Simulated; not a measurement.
# Zn11Sm, PBE: a self-consistent calculation at fixed positions

Program: an electronic-structure code (development build), plane waves with its own PAW datasets. The cell is a crystal's, with a point defect. It was generated, and needn't be a real material.

## Input

Lengths are in Å, energies in eV and positions fractional. Keys for the starting density, mixing and convergence are left out.

```yaml
crystal:
  lattice:
    - [0.010681, -0.019414, 5.2118]
    - [4.559179, -4.587239, 2.631659]
    - [4.4674, 4.506142, -2.613375]
  atoms:
    - { symbol: Zn, position: [0.024223, 0.324716, 0.359068] }
    - { symbol: Zn, position: [0.360708, 0.660899, 0.355666] }
    - { symbol: Zn, position: [0.034886, 0.617035, 0.684215] }
    - { symbol: Zn, position: [0.621157, 0.353662, 0.638938] }
    - { symbol: Zn, position: [0.481783, 0.803506, 0.779252] }
    - { symbol: Zn, position: [0.28254, 0.206289, 0.773098] }
    - { symbol: Zn, position: [0.519162, 0.21735, 0.222668] }
    - { symbol: Zn, position: [0.755138, 0.780496, 0.228192] }
    - { symbol: Zn, position: [0.531456, 0.995795, 0.4835] }
    - { symbol: Zn, position: [0.962914, 0.046752, 0.484441] }
    - { symbol: Zn, position: [0.983265, 0.493693, 0.994124] }
    - { symbol: Sm, position: [0.030628, 0.984531, 0.012439] }
kpoints:
  mp_grid: { grid: [4, 3, 3], shift: [0.5, 0.5, 0.0] }
magnetization:
  spin_polarized: false
scf:
  occupations: { method: fermi_dirac }
  lower_state_search: "off"
hamiltonian:
  pseudopotentials: { kind: paw }
  xc: pbe
basis:
  ecutwfc: 420
```

## Result

- Free energy: -44750.1134 eV per cell, -3729.1761 eV per atom (its zero depends on the PAW datasets)
- Energy extrapolated to zero smearing: -44749.6544 eV per cell
- Valence electrons: 148
- k-points at the start of the run: 18
- Spin: not polarised

Electrons near each atom are the smooth valence density's integral over a sphere (radii in Å: Zn 1.40, Sm 1.40). The spheres may overlap, only waves up to 11 Å⁻¹ are summed, and the values aren't ionic charges.

| Atom | Electrons |
|---|---|
| Zn 1 | 11.25 |
| Zn 2 | 11.13 |
| Zn 3 | 11.11 |
| Zn 4 | 11.18 |
| Zn 5 | 11.20 |
| Zn 6 | 11.29 |
| Zn 7 | 11.32 |
| Zn 8 | 11.28 |
| Zn 9 | 11.47 |
| Zn 10 | 11.61 |
| Zn 11 | 11.24 |
| Sm 12 | 13.68 |

Long-wave Fourier components of the smooth valence density, as its integral over the cell times exp(-iG·r), in electrons:

| h k l | d, Å | Re | Im |
|---|---|---|---|
| 0 1 0 | 6.457 | 9.40 | -4.02 |
| 0 0 1 | 6.342 | -15.4 | -1.58 |
| 0 1 -1 | 4.536 | -3.21 | 11.3 |
| 1 1 -1 | 4.534 | -14.6 | 1.97 |
| 1 1 0 | 4.521 | -12.8 | 0.52 |
| 0 1 1 | 4.513 | -3.45 | 1.23 |
| 1 0 -1 | 4.505 | 4.47 | -1.37 |
| 1 0 0 | 4.505 | 5.76 | -1.13 |
| 0 2 0 | 3.228 | -7.05 | -2.35 |
| 1 2 -1 | 3.227 | 11.0 | 0.53 |
| 1 2 0 | 3.218 | 13.8 | -2.72 |
| 1 -1 0 | 3.201 | -5.06 | 3.69 |
| 1 -1 -1 | 3.197 | -4.25 | -6.78 |
| 1 1 -2 | 3.193 | -0.74 | -1.91 |

This state isn't known to be the ground state.
